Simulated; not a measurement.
# S2YCu, r2SCAN: a self-consistent calculation at fixed positions

Program: an electronic-structure code (development build), plane waves with its own PAW datasets. The cell is a known structure type with other elements put in, at an estimated volume. It was generated, and needn't be a real material.

## Input

Lengths are in Å, energies in eV and positions fractional. Keys for the starting density, mixing and convergence are left out.

```yaml
crystal:
  lattice:
    - [3.795646, 0.0, 0.0]
    - [-1.897823, 3.287127, 0.0]
    - [-1.897823, 1.095709, 6.666821]
  atoms:
    - { symbol: S, position: [0.261, 0.739, 0.783] }
    - { symbol: "Y", position: [0.0, 0.0, 0.0] }
    - { symbol: Cu, position: [0.144, 0.856, 0.432] }
    - { symbol: S, position: [0.739, 0.261, 0.217] }
kpoints:
  mp_grid: { grid: [6, 6, 3], shift: [0.0, 0.0, 0.0] }
magnetization:
  spin_polarized: false
scf:
  occupations: { method: fermi_dirac }
  lower_state_search: "off"
hamiltonian:
  pseudopotentials: { kind: paw }
  xc: r2scan
basis:
  ecutwfc: 500
```

## Result

- Free energy: -12308.1128 eV per cell, -3077.0282 eV per atom (its zero depends on the PAW datasets)
- Energy extrapolated to zero smearing: -12308.1127 eV per cell
- Valence electrons: 42
- k-points at the start of the run: 34
- Spin: not polarised

Electrons near each atom are the smooth valence density's integral over a sphere (radii in Å: S 1.32, Y 1.40, Cu 1.40). The spheres may overlap, only waves up to 11 Å⁻¹ are summed, and the values aren't ionic charges.

| Atom | Electrons |
|---|---|
| S 1 | 5.52 |
| Y 2 | 9.07 |
| Cu 3 | 18.31 |
| S 4 | 5.51 |

Long-wave Fourier components of the smooth valence density, as its integral over the cell times exp(-iG·r), in electrons:

| h k l | d, Å | Re | Im |
|---|---|---|---|
| 0 0 1 | 6.667 | -5.03 | -7.31 |
| 0 0 2 | 3.333 | 10.1 | 11.5 |
| 0 1 0 | 3.244 | 14.6 | 11.9 |
| 1 0 0 | 3.244 | 14.6 | -11.9 |
| 1 -1 -1 | 3.244 | 14.6 | 11.9 |
| 0 1 1 | 3.123 | -3.66 | -14.4 |
| 1 0 -1 | 3.123 | -3.66 | 14.4 |
| 1 -1 0 | 3.123 | -3.66 | -14.4 |
| 0 1 -1 | 2.747 | -3.37 | -6.38 |
| 1 0 1 | 2.747 | -3.37 | 6.38 |
| 1 -1 -2 | 2.747 | -3.37 | -6.38 |
| 0 1 2 | 2.540 | 0.35 | 13.2 |
| 1 0 -2 | 2.540 | 0.35 | -13.2 |
| 1 -1 1 | 2.540 | 0.35 | 13.2 |

This state isn't known to be the ground state.
